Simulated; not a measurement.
# SnS4Cu2Hg, r2SCAN +U: a self-consistent calculation at fixed positions

Program: an electronic-structure code (development build), plane waves with its own PAW datasets. The cell is a known structure type with other elements put in, then strained and with its atoms displaced. It was generated, and needn't be a real material.

## Input

Lengths are in Å, energies in eV and positions fractional. Keys for the starting density, mixing and convergence are left out.

```yaml
crystal:
  lattice:
    - [0.024047, 5.756435, -0.01985]
    - [5.722013, 0.024047, -0.076766]
    - [2.948218, 2.909683, -5.632841]
  atoms:
    - { symbol: Sn, position: [0.540276, 0.512674, 0.006541] }
    - { symbol: S, position: [0.428405, 0.457538, 0.700927] }
    - { symbol: S, position: [0.621632, 0.154812, 0.252698] }
    - { symbol: S, position: [0.908898, 0.932814, 0.696461] }
    - { symbol: S, position: [0.09527, 0.621258, 0.314129] }
    - { symbol: Cu, position: [0.748089, 0.285442, 0.482582] }
    - { symbol: Cu, position: [0.289356, 0.740623, 0.511006] }
    - { symbol: Hg, position: [0.952552, 0.941675, 0.036694] }
kpoints:
  mp_grid: { grid: [4, 4, 3], shift: [0.0, 0.0, 0.5] }
magnetization:
  spin_polarized: true
scf:
  occupations: { method: fermi_dirac }
hamiltonian:
  pseudopotentials: { kind: paw }
  xc: r2scan
  hubbard:
    projectors: all-electron-ortho-atomic
    sites: [{ species: Cu, l: d, u_eff: 3.16 }]
basis:
  ecutwfc: 500
```

## Result

- Free energy: -36753.1463 eV per cell, -4594.1433 eV per atom (its zero depends on the PAW datasets)
- Energy extrapolated to zero smearing: -36753.1441 eV per cell
- Valence electrons: 96
- k-points at the start of the run: 26
- Spin: collinear, with every site's spin moment under 0.01 μB

Electrons near each atom are the smooth valence density's integral over a sphere (radii in Å: Sn 1.40, S 1.32, Cu 1.40, Hg 1.40). The spheres may overlap, only waves up to 11 Å⁻¹ are summed, and the values aren't ionic charges.

| Atom | Electrons |
|---|---|
| Sn 1 | 12.21 |
| S 2 | 5.50 |
| S 3 | 5.50 |
| S 4 | 5.29 |
| S 5 | 5.30 |
| Cu 6 | 18.61 |
| Cu 7 | 18.82 |
| Hg 8 | 18.56 |

Long-wave Fourier components of the smooth valence density, as its integral over the cell times exp(-iG·r), in electrons:

| h k l | d, Å | Re | Im |
|---|---|---|---|
| 0 0 1 | 5.583 | -11.5 | -5.09 |
| 0 1 1 | 5.147 | 7.04 | 2.24 |
| 1 0 1 | 5.130 | 12.4 | 3.80 |
| 1 0 0 | 5.102 | 0.98 | 9.20 |
| 0 1 0 | 5.037 | -1.28 | 7.24 |
| 1 1 1 | 4.074 | -8.42 | 10.0 |
| 1 -1 0 | 4.041 | -6.43 | -1.75 |
| 1 1 2 | 3.329 | 48.1 | -17.2 |
| 1 -1 -1 | 3.296 | 53.0 | -12.2 |
| 1 1 0 | 3.254 | 51.9 | 9.68 |
| 1 -1 1 | 3.252 | 46.6 | 4.92 |
| 0 1 2 | 3.159 | 4.78 | -0.64 |
| 1 0 2 | 3.135 | -2.16 | 1.97 |
| 1 0 -1 | 3.116 | 3.12 | 8.81 |

This state isn't known to be the ground state.
